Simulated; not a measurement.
# Si2P, a composed functional: a self-consistent calculation at fixed positions

Program: an electronic-structure code (development build), plane waves with its own PAW datasets. The cell is a known structure type with other elements put in, at an estimated volume, with no exact symmetry. It was generated, and needn't be a real material.

## Input

Lengths are in Å, energies in eV and positions fractional. Keys for the starting density, mixing and convergence are left out.

```yaml
crystal:
  lattice:
    - [-0.01684313, 3.25256281, 0.01034161]
    - [3.1347853, -0.01675724, 0.01521726]
    - [1.54029725, 1.60527587, -3.93155745]
  atoms:
    - { symbol: Si, position: [0.357348, 0.339595, 0.325385] }
    - { symbol: Si, position: [0.670793, 0.655539, 0.664788] }
    - { symbol: P, position: [0.026171, 0.032905, 0.958895] }
kpoints:
  mp_grid: { grid: [6, 6, 5], shift: [0.0, 0.0, 0.5] }
magnetization:
  spin_polarized: false
scf:
  occupations: { method: fermi_dirac, width: 0.0166 }
  lower_state_search: "off"
hamiltonian:
  pseudopotentials: { kind: paw }
  xc:
    exchange: { pbe: { weight: 1.0, kappa: 0.535, mu: 0.165 } }
    correlation: { pbe: { weight: 1.0, beta: 0.0752 } }
basis:
  ecutwfc: 420
```

## Result

- Free energy: -1990.4951 eV per cell, -663.4984 eV per atom (its zero depends on the PAW datasets)
- Energy extrapolated to zero smearing: -1990.4945 eV per cell
- Valence electrons: 13
- k-points at the start of the run: 92
- Spin: not polarised

Electrons near each atom are the smooth valence density's integral over a sphere (radii in Å: Si 1.40, P 1.39). The spheres may overlap, only waves up to 11 Å⁻¹ are summed, and the values aren't ionic charges.

| Atom | Electrons |
|---|---|
| Si 1 | 3.50 |
| Si 2 | 3.59 |
| P 3 | 4.78 |

Long-wave Fourier components of the smooth valence density, as its integral over the cell times exp(-iG·r), in electrons:

| h k l | d, Å | Re | Im |
|---|---|---|---|
| 0 0 1 | 3.944 | 0.82 | 0.65 |
| 1 0 0 | 3.014 | 0.58 | -0.19 |
| 1 0 1 | 3.000 | 0.79 | 0.22 |
| 0 1 0 | 2.923 | 0.54 | -0.36 |
| 0 1 1 | 2.903 | 0.75 | 0.04 |
| 1 -1 0 | 2.269 | 1.19 | -0.03 |
| 1 1 1 | 2.245 | 1.11 | -0.09 |
| 1 0 -1 | 2.051 | 0.43 | -0.17 |
| 1 0 2 | 2.038 | 0.39 | 0.12 |
| 0 1 -1 | 2.024 | 0.35 | -0.15 |
| 0 1 2 | 2.005 | 0.30 | 0.10 |
| 0 0 2 | 1.972 | 0.28 | 0.15 |
| 1 -1 1 | 1.969 | 0.26 | 0.09 |
| 1 -1 -1 | 1.965 | 0.26 | -0.07 |

This state isn't known to be the ground state.
